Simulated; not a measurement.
# Zn2V4O8, a composed functional: a self-consistent calculation at fixed positions

Program: an electronic-structure code (development build), plane waves with its own PAW datasets. The cell is strained, with displaced atoms. It was generated, and needn't be a real material.

## Input

Lengths are in Å, energies in eV and positions fractional. Keys for the starting density, mixing and convergence are left out.

```yaml
crystal:
  lattice:
    - [-0.01189, 4.058965, 4.086545]
    - [4.400597, -0.141634, 4.216289]
    - [4.390868, 4.17898, -0.131905]
  atoms:
    - { symbol: Zn, position: [0.014066, 0.017752, 0.998862] }
    - { symbol: Zn, position: [0.219515, 0.269086, 0.264229] }
    - { symbol: V, position: [0.623921, 0.648255, 0.614572] }
    - { symbol: V, position: [0.117829, 0.619097, 0.645129] }
    - { symbol: V, position: [0.597547, 0.617713, 0.119188] }
    - { symbol: V, position: [0.639352, 0.12522, 0.628183] }
    - { symbol: O, position: [0.392412, 0.393194, 0.406179] }
    - { symbol: O, position: [0.420013, 0.871046, 0.839626] }
    - { symbol: O, position: [0.365654, 0.376069, 0.85318] }
    - { symbol: O, position: [0.829128, 0.41595, 0.880835] }
    - { symbol: O, position: [0.864628, 0.348095, 0.372786] }
    - { symbol: O, position: [0.848164, 0.851377, 0.868256] }
    - { symbol: O, position: [0.430998, 0.771043, 0.386547] }
    - { symbol: O, position: [0.856635, 0.847783, 0.439575] }
kpoints:
  mp_grid: { grid: [4, 4, 4], shift: [0.5, 0.5, 0.5] }
magnetization:
  spin_polarized: false
scf:
  occupations: { method: fermi_dirac }
  lower_state_search: "off"
hamiltonian:
  pseudopotentials: { kind: paw }
  xc: { exchange: slater, correlation: pbe }
basis:
  ecutwfc: 420
```

## Result

- Free energy: -22155.9103 eV per cell, -1582.5650 eV per atom (its zero depends on the PAW datasets)
- Energy extrapolated to zero smearing: -22155.6865 eV per cell
- Valence electrons: 124
- k-points at the start of the run: 32
- Spin: not polarised

Electrons near each atom are the smooth valence density's integral over a sphere (radii in Å: Zn 1.40, V 1.40, O 0.95). The spheres may overlap, only waves up to 11 Å⁻¹ are summed, and the values aren't ionic charges.

| Atom | Electrons |
|---|---|
| Zn 1 | 11.32 |
| Zn 2 | 11.85 |
| V 3 | 13.30 |
| V 4 | 13.03 |
| V 5 | 13.23 |
| V 6 | 13.06 |
| O 7 | 5.69 |
| O 8 | 5.69 |
| O 9 | 5.61 |
| O 10 | 5.67 |
| O 11 | 5.72 |
| O 12 | 5.64 |
| O 13 | 5.72 |
| O 14 | 5.70 |

Long-wave Fourier components of the smooth valence density, as the integral over the cell of the density times exp(-iG·r), in electrons:

| h k l | d, Å | Re | Im |
|---|---|---|---|
| 0 1 0 | 5.038 | -10.8 | 7.96 |
| 0 0 1 | 5.023 | -8.44 | 10.0 |
| 1 0 0 | 4.829 | -7.88 | 8.79 |
| 1 1 1 | 4.811 | -9.13 | -13.9 |
| 0 1 1 | 4.402 | -3.01 | 1.68 |
| 1 1 0 | 4.211 | 0.09 | -2.41 |
| 1 0 1 | 4.184 | -0.67 | -2.58 |
| 0 1 -1 | 3.065 | 18.4 | -5.03 |
| 1 0 -1 | 3.044 | 17.3 | -0.88 |
| 1 2 1 | 3.042 | 18.7 | 2.12 |
| 1 -1 0 | 3.040 | 19.2 | 9.23 |
| 1 1 2 | 3.025 | 18.4 | -3.12 |
| 2 1 1 | 2.880 | 16.3 | 3.14 |
| 0 2 1 | 2.650 | 23.1 | 17.3 |

This state isn't known to be the ground state.
